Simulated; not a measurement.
# CeAs, LDA +U with spin-orbit coupling: a self-consistent calculation at fixed positions

Program: an electronic-structure code (development build), plane waves with its own PAW datasets. The cell is a known structure type with other elements put in, at an estimated volume. It was generated, and needn't be a real material.

## Input

Lengths are in Å, energies in eV and positions fractional. Keys for the starting density, mixing and convergence are left out.

```yaml
crystal:
  lattice:
    - [0.0, 3.00678009, 3.00678009]
    - [3.00678009, 0.0, 3.00678009]
    - [3.00678009, 3.00678009, 0.0]
  atoms:
    - { symbol: Ce, position: [0.0, 0.0, 0.0] }
    - { symbol: As, position: [0.5, 0.5, 0.5] }
kpoints:
  mp_grid: { grid: [5, 5, 5], shift: [0.0, 0.0, 0.0] }
magnetization:
  noncollinear: true
  spin_orbit: true
scf:
  occupations: { method: fermi_dirac }
hamiltonian:
  pseudopotentials: { kind: paw_fr }
  xc: lda
  hubbard:
    projectors: all-electron-ortho-atomic
    sites: [{ species: Ce, l: f, u_eff: 3.52 }]
basis:
  ecutwfc: 420
```

## Result

- Free energy: -11178.4250 eV per cell, -5589.2125 eV per atom (its zero depends on the PAW datasets)
- Energy extrapolated to zero smearing: -11178.3600 eV per cell
- Valence electrons: 27
- k-points at the start of the run: 63 (the crystal's symmetry wasn't imposed)
- Spin: spinor wavefunctions, with every site's spin moment under 0.01 μB

Electrons near each atom are the smooth valence density's integral over a sphere (radii in Å: Ce 1.40, As 1.40). The spheres may overlap, only waves up to 11 Å⁻¹ are summed, and the values aren't ionic charges.

| Atom | Electrons |
|---|---|
| Ce 1 | 9.26 |
| As 2 | 14.22 |

Eigenvalues of the Hubbard occupation matrices (spin and orbital together):

- Ce 1 4f: 0.00 0.00 0.01 0.01 0.01 0.01 0.01 0.01 0.02 0.02 0.02 0.02 0.41 0.41

Long-wave Fourier components of the smooth valence density, as its integral over the cell times exp(-iG·r), in electrons:

| h k l | d, Å | Re | Im |
|---|---|---|---|
| 0 0 1 | 3.472 | -5.43 | 0.00 |
| 0 1 0 | 3.472 | -5.43 | 0.00 |
| 1 0 0 | 3.472 | -5.43 | 0.00 |
| 1 1 1 | 3.472 | -5.43 | 0.00 |
| 0 1 1 | 3.007 | 14.7 | 0.00 |
| 1 0 1 | 3.007 | 14.7 | 0.00 |
| 1 1 0 | 3.007 | 14.7 | 0.00 |
| 0 1 -1 | 2.126 | 9.52 | 0.00 |
| 1 0 -1 | 2.126 | 9.52 | 0.00 |
| 1 1 2 | 2.126 | 9.52 | 0.00 |
| 1 2 1 | 2.126 | 9.51 | 0.00 |
| 1 -1 0 | 2.126 | 9.52 | 0.00 |
| 2 1 1 | 2.126 | 9.52 | 0.00 |
| 0 1 2 | 1.813 | -5.47 | 0.00 |

A later search on this cell and these settings reached a state 347 meV per atom lower, so the state above isn't the ground state. An open f shell has many self-consistent states, and a run often ends in a higher one.
